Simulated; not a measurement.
# P6Sr2CuW, PBE: a self-consistent calculation at fixed positions

Program: an electronic-structure code (development build), plane waves with its own PAW datasets. The cell is a known structure type with other elements put in, at an estimated volume. It was generated, and needn't be a real material.

## Input

Lengths are in Å, energies in eV and positions fractional. Keys for the starting density, mixing and convergence are left out.

```yaml
crystal:
  lattice:
    - [0.0, 6.08598, 0.0]
    - [6.08598, 0.0, 0.0]
    - [3.04299, 3.04299, -4.717424]
  atoms:
    - { symbol: P, position: [0.2261, 0.2261, 0.5478] }
    - { symbol: P, position: [0.7739, 0.7739, 0.4522] }
    - { symbol: Sr, position: [0.75, 0.25, 0.5] }
    - { symbol: Sr, position: [0.25, 0.75, 0.5] }
    - { symbol: P, position: [0.2872, 0.207, 0.0] }
    - { symbol: P, position: [0.207, 0.7128, 0.0] }
    - { symbol: P, position: [0.7128, 0.793, 0.0] }
    - { symbol: P, position: [0.793, 0.2872, 0.0] }
    - { symbol: Cu, position: [0.5, 0.5, 0.0] }
    - { symbol: W, position: [0.0, 0.0, 0.0] }
kpoints:
  mp_grid: { grid: [4, 4, 4], shift: [0.0, 0.0, 0.5] }
magnetization:
  spin_polarized: false
scf:
  occupations: { method: fermi_dirac }
  lower_state_search: "off"
hamiltonian:
  pseudopotentials: { kind: paw }
  xc: pbe
basis:
  ecutwfc: 420
```

## Result

- Free energy: -28628.7150 eV per cell, -2862.8715 eV per atom (its zero depends on the PAW datasets)
- Energy extrapolated to zero smearing: -28628.6261 eV per cell
- Valence electrons: 83
- k-points at the start of the run: 12
- Spin: not polarised

Electrons near each atom are the smooth valence density's integral over a sphere (radii in Å: P 1.39, Sr 1.40, Cu 1.40, W 1.40). The spheres may overlap, only waves up to 11 Å⁻¹ are summed, and the values aren't ionic charges.

| Atom | Electrons |
|---|---|
| P 1 | 4.88 |
| P 2 | 4.88 |
| Sr 3 | 8.18 |
| Sr 4 | 8.18 |
| P 5 | 4.91 |
| P 6 | 4.91 |
| P 7 | 4.91 |
| P 8 | 4.91 |
| Cu 9 | 19.25 |
| W 10 | 14.05 |

Long-wave Fourier components of the smooth valence density, as its integral over the cell times exp(-iG·r), in electrons:

| h k l | d, Å | Re | Im |
|---|---|---|---|
| 0 1 0 | 5.114 | -4.76 | 0.00 |
| 0 1 1 | 5.114 | -4.76 | 0.00 |
| 1 0 0 | 5.114 | -4.76 | 0.00 |
| 1 0 1 | 5.114 | -4.76 | 0.00 |
| 0 0 1 | 4.717 | 20.4 | 0.00 |
| 1 1 1 | 4.303 | 18.9 | 0.00 |
| 1 -1 0 | 4.303 | 18.9 | 0.00 |
| 1 1 0 | 3.179 | 28.3 | 0.00 |
| 1 1 2 | 3.179 | 28.3 | 0.00 |
| 1 -1 1 | 3.179 | 28.3 | 0.00 |
| 1 -1 -1 | 3.179 | 28.3 | 0.00 |
| 0 2 1 | 3.043 | 28.8 | 0.00 |
| 2 0 1 | 3.043 | 28.8 | 0.00 |
| 0 1 2 | 2.794 | -8.42 | 0.00 |

This state isn't known to be the ground state.
